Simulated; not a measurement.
# Br5K2Ti, HSE06: a self-consistent calculation at fixed positions

Program: an electronic-structure code (development build), plane waves with its own PAW datasets. The cell is a crystal's, with a point defect. It was generated, and needn't be a real material.

## Input

Lengths are in Å, energies in eV and positions fractional. Keys for the starting density, mixing and convergence are left out.

```yaml
crystal:
  lattice:
    - [0.124939, 5.287918, 5.187158]
    - [5.173571, 0.158702, 5.153395]
    - [5.176951, 5.257536, 0.155321]
  atoms:
    - { symbol: Br, position: [0.737471, 0.25478, 0.295254] }
    - { symbol: Br, position: [0.212051, 0.809123, 0.215273] }
    - { symbol: Br, position: [0.214924, 0.771659, 0.764971] }
    - { symbol: Br, position: [0.265173, 0.217656, 0.718259] }
    - { symbol: Br, position: [0.746019, 0.812509, 0.186186] }
    - { symbol: K, position: [0.279895, 0.221058, 0.263756] }
    - { symbol: K, position: [0.718458, 0.759103, 0.781749] }
    - { symbol: Ti, position: [0.064013, 0.005181, 0.934997] }
kpoints:
  mp_grid: { grid: [2, 2, 2], shift: [0, 0, 0] }
magnetization:
  spin_polarized: false
scf:
  occupations: { method: fermi_dirac }
hamiltonian:
  pseudopotentials: { kind: paw }
  xc: hse06
total_charge: 1
basis:
  ecutwfc: 420
```

## Result

The hybrid ran on the mesh above. Its free energy and density were then corrected to a 3×3×3 mesh, by adding the change that a PBE run showed between the two meshes.

- Free energy: -19514.8368 eV per cell, -2439.3546 eV per atom (its zero depends on the PAW datasets)
- Valence electrons: 64
- k-points at the start of the run: 8
- Spin: not polarised

Electrons near each atom are the smooth valence density's integral over a sphere (radii in Å: Br 1.40, K 1.40, Ti 1.40). The spheres may overlap, only waves up to 11 Å⁻¹ are summed, and the values aren't ionic charges.

| Atom | Electrons |
|---|---|
| Br 1 | 6.03 |
| Br 2 | 6.15 |
| Br 3 | 6.28 |
| Br 4 | 6.31 |
| Br 5 | 6.08 |
| K 6 | 7.79 |
| K 7 | 7.78 |
| Ti 8 | 11.48 |

Long-wave Fourier components of the smooth valence density, as its integral over the cell times exp(-iG·r), in electrons:

| h k l | d, Å | Re | Im |
|---|---|---|---|
| 1 1 1 | 6.095 | 11.1 | -5.63 |
| 1 0 0 | 5.901 | 7.80 | -8.91 |
| 0 0 1 | 5.854 | 11.3 | -1.56 |
| 0 1 0 | 5.851 | 17.8 | 4.66 |
| 1 0 1 | 5.190 | 11.8 | 1.87 |
| 0 1 1 | 5.111 | 0.16 | 8.86 |
| 1 1 0 | 5.089 | 0.26 | -3.68 |
| 2 1 1 | 3.701 | 15.2 | -6.64 |
| 1 1 2 | 3.686 | 15.0 | 5.14 |
| 1 2 1 | 3.648 | 8.94 | -0.49 |
| 1 -1 0 | 3.598 | 15.3 | -7.18 |
| 0 1 -1 | 3.569 | 16.6 | 4.55 |
| 1 0 -1 | 3.565 | 6.03 | -4.26 |
| 2 1 2 | 3.180 | 2.48 | 3.09 |

This state isn't known to be the ground state.
